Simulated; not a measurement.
# Mg16Ge8, a composed functional: a self-consistent calculation at fixed positions

Program: an electronic-structure code (development build), plane waves with its own PAW datasets. The cell is a crystal's, with a point defect. It was generated, and needn't be a real material.

## Input

Lengths are in Å, energies in eV and positions fractional. Keys for the starting density, mixing and convergence are left out.

```yaml
crystal:
  lattice:
    - [-3.182885, 6.294576, 2.991992]
    - [6.356608, -0.098793, 6.172407]
    - [6.42137, 6.404154, -0.163555]
  atoms:
    - { symbol: Mg, position: [0.009712, 0.017679, 0.000673] }
    - { symbol: Ge, position: [0.031489, 0.005323, 0.486005] }
    - { symbol: Ge, position: [0.041359, 0.51242, 0.991928] }
    - { symbol: Ge, position: [0.014596, 0.506933, 0.428873] }
    - { symbol: Ge, position: [0.494437, 0.702053, 0.045979] }
    - { symbol: Ge, position: [0.450573, 0.732562, 0.520307] }
    - { symbol: Ge, position: [0.49262, 0.217606, 0.036812] }
    - { symbol: Ge, position: [0.492677, 0.201223, 0.534158] }
    - { symbol: Mg, position: [0.149633, 0.143577, 0.16026] }
    - { symbol: Mg, position: [0.096135, 0.170975, 0.649213] }
    - { symbol: Mg, position: [0.114834, 0.655972, 0.119506] }
    - { symbol: Ge, position: [0.117496, 0.715745, 0.615582] }
    - { symbol: Mg, position: [0.633984, 0.937056, 0.136525] }
    - { symbol: Mg, position: [0.628458, 0.938151, 0.608059] }
    - { symbol: Mg, position: [0.567835, 0.428693, 0.138685] }
    - { symbol: Mg, position: [0.621587, 0.401591, 0.661308] }
    - { symbol: Mg, position: [0.349841, 0.591991, 0.371332] }
    - { symbol: Mg, position: [0.379065, 0.542005, 0.89196] }
    - { symbol: Mg, position: [0.356856, 0.055455, 0.405218] }
    - { symbol: Mg, position: [0.33682, 0.077889, 0.900359] }
    - { symbol: Mg, position: [0.830144, 0.33845, 0.380594] }
    - { symbol: Mg, position: [0.869649, 0.307593, 0.908012] }
    - { symbol: Mg, position: [0.900869, 0.847352, 0.357079] }
    - { symbol: Mg, position: [0.878886, 0.795165, 0.86696] }
kpoints:
  mp_grid: { grid: [3, 3, 3], shift: [0.5, 0.0, 0.0] }
magnetization:
  spin_polarized: false
scf:
  occupations: { method: fermi_dirac }
  lower_state_search: "off"
hamiltonian:
  pseudopotentials: { kind: paw }
  xc: { exchange: r2scan, correlation: pbe }
basis:
  ecutwfc: 500
```

## Result

- Free energy: -65238.4092 eV per cell, -2718.2671 eV per atom (its zero depends on the PAW datasets)
- Energy extrapolated to zero smearing: -65238.3293 eV per cell
- Valence electrons: 272
- k-points at the start of the run: 14
- Spin: not polarised

Electrons near each atom are the smooth valence density's integral over a sphere (radii in Å: Mg 1.40, Ge 1.40). The spheres may overlap, only waves up to 11 Å⁻¹ are summed, and the values aren't ionic charges.

| Atom | Electrons |
|---|---|
| Mg 1 | 9.39 |
| Ge 2 | 13.37 |
| Ge 3 | 13.17 |
| Ge 4 | 13.24 |
| Ge 5 | 13.20 |
| Ge 6 | 13.19 |
| Ge 7 | 13.33 |
| Ge 8 | 13.23 |
| Mg 9 | 9.25 |
| Mg 10 | 8.91 |
| Mg 11 | 9.32 |
| Ge 12 | 12.94 |
| Mg 13 | 8.93 |
| Mg 14 | 8.95 |
| Mg 15 | 9.10 |
| Mg 16 | 8.81 |
| Mg 17 | 9.11 |
| Mg 18 | 9.04 |
| Mg 19 | 9.22 |
| Mg 20 | 9.06 |
| Mg 21 | 9.14 |
| Mg 22 | 8.89 |
| Mg 23 | 8.99 |
| Mg 24 | 8.87 |

Long-wave Fourier components of the smooth valence density, as its integral over the cell times exp(-iG·r), in electrons:

| h k l | d, Å | Re | Im |
|---|---|---|---|
| 0 1 1 | 7.651 | -12.6 | -3.62 |
| 0 1 0 | 7.574 | 0.89 | 2.95 |
| 0 0 1 | 7.450 | -4.30 | -9.28 |
| 1 0 0 | 7.203 | 0.43 | -19.5 |
| 1 0 1 | 6.370 | -7.47 | 3.62 |
| 1 -1 0 | 5.850 | -8.09 | -8.76 |
| 1 1 1 | 5.662 | -9.16 | 7.77 |
| 1 -1 -1 | 4.907 | 6.29 | 3.51 |
| 1 1 0 | 4.757 | 8.67 | 9.43 |
| 1 0 -1 | 4.475 | -4.04 | 2.57 |
| 0 2 1 | 4.427 | 0.44 | -24.1 |
| 0 1 2 | 4.353 | 5.55 | -10.4 |
| 1 -1 1 | 4.345 | 16.4 | 6.87 |
| 0 1 -1 | 4.311 | -15.8 | -9.31 |

This state isn't known to be the ground state.
